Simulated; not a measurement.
# Mn2P2Li2, r2SCAN: a self-consistent calculation at fixed positions

Program: an electronic-structure code (development build), plane waves with its own PAW datasets. The cell is strained, with displaced atoms. It was generated, and needn't be a real material.

## Input

Lengths are in Å, energies in eV and positions fractional. Keys for the starting density, mixing and convergence are left out.

```yaml
crystal:
  lattice:
    - [4.147095, 0.077049, 0.038926]
    - [0.077049, 3.924134, -0.075085]
    - [0.056105, -0.108222, 5.812396]
  atoms:
    - { symbol: Mn, position: [0.0016, 0.00106, 0.999802] }
    - { symbol: Mn, position: [0.503036, 0.486305, 0.999322] }
    - { symbol: P, position: [0.001985, 0.507918, 0.766151] }
    - { symbol: P, position: [0.486646, 0.003094, 0.242525] }
    - { symbol: Li, position: [0.985153, 0.001502, 0.501325] }
    - { symbol: Li, position: [0.500627, 0.509868, 0.498316] }
kpoints:
  mp_grid: { grid: [4, 5, 3], shift: [0.5, 0.5, 0.5] }
magnetization:
  spin_polarized: false
scf:
  occupations: { method: fermi_dirac }
  lower_state_search: "off"
hamiltonian:
  pseudopotentials: { kind: paw }
  xc: r2scan
basis:
  ecutwfc: 500
```

## Result

- Free energy: -9737.4647 eV per cell, -1622.9108 eV per atom (its zero depends on the PAW datasets)
- Energy extrapolated to zero smearing: -9737.3592 eV per cell
- Valence electrons: 46
- k-points at the start of the run: 30
- Spin: not polarised

Electrons near each atom are the smooth valence density's integral over a sphere (radii in Å: Mn 1.40, P 1.39, Li 1.40). The spheres may overlap, only waves up to 11 Å⁻¹ are summed, and the values aren't ionic charges.

| Atom | Electrons |
|---|---|
| Mn 1 | 14.49 |
| Mn 2 | 14.47 |
| P 3 | 4.72 |
| P 4 | 4.68 |
| Li 5 | 2.86 |
| Li 6 | 2.86 |

Long-wave Fourier components of the smooth valence density, as its integral over the cell times exp(-iG·r), in electrons:

| h k l | d, Å | Re | Im |
|---|---|---|---|
| 0 0 1 | 5.808 | 22.4 | 0.05 |
| 1 0 0 | 4.144 | 0.00 | 0.03 |
| 0 1 0 | 3.920 | 0.05 | -0.92 |
| 1 0 1 | 3.406 | -0.03 | 4.49 |
| 1 0 -1 | 3.342 | 0.30 | -4.52 |
| 0 1 -1 | 3.308 | 0.06 | 3.19 |
| 0 1 1 | 3.193 | -0.21 | -5.07 |
| 1 1 0 | 2.905 | 20.6 | 0.55 |
| 0 0 2 | 2.904 | 20.6 | 0.31 |
| 1 -1 0 | 2.794 | 20.3 | -1.02 |
| 1 1 -1 | 2.613 | 15.5 | 0.40 |
| 1 1 1 | 2.583 | 15.0 | 0.50 |
| 1 -1 1 | 2.559 | 15.0 | -1.26 |
| 1 -1 -1 | 2.479 | 14.7 | -1.31 |

This state isn't known to be the ground state.
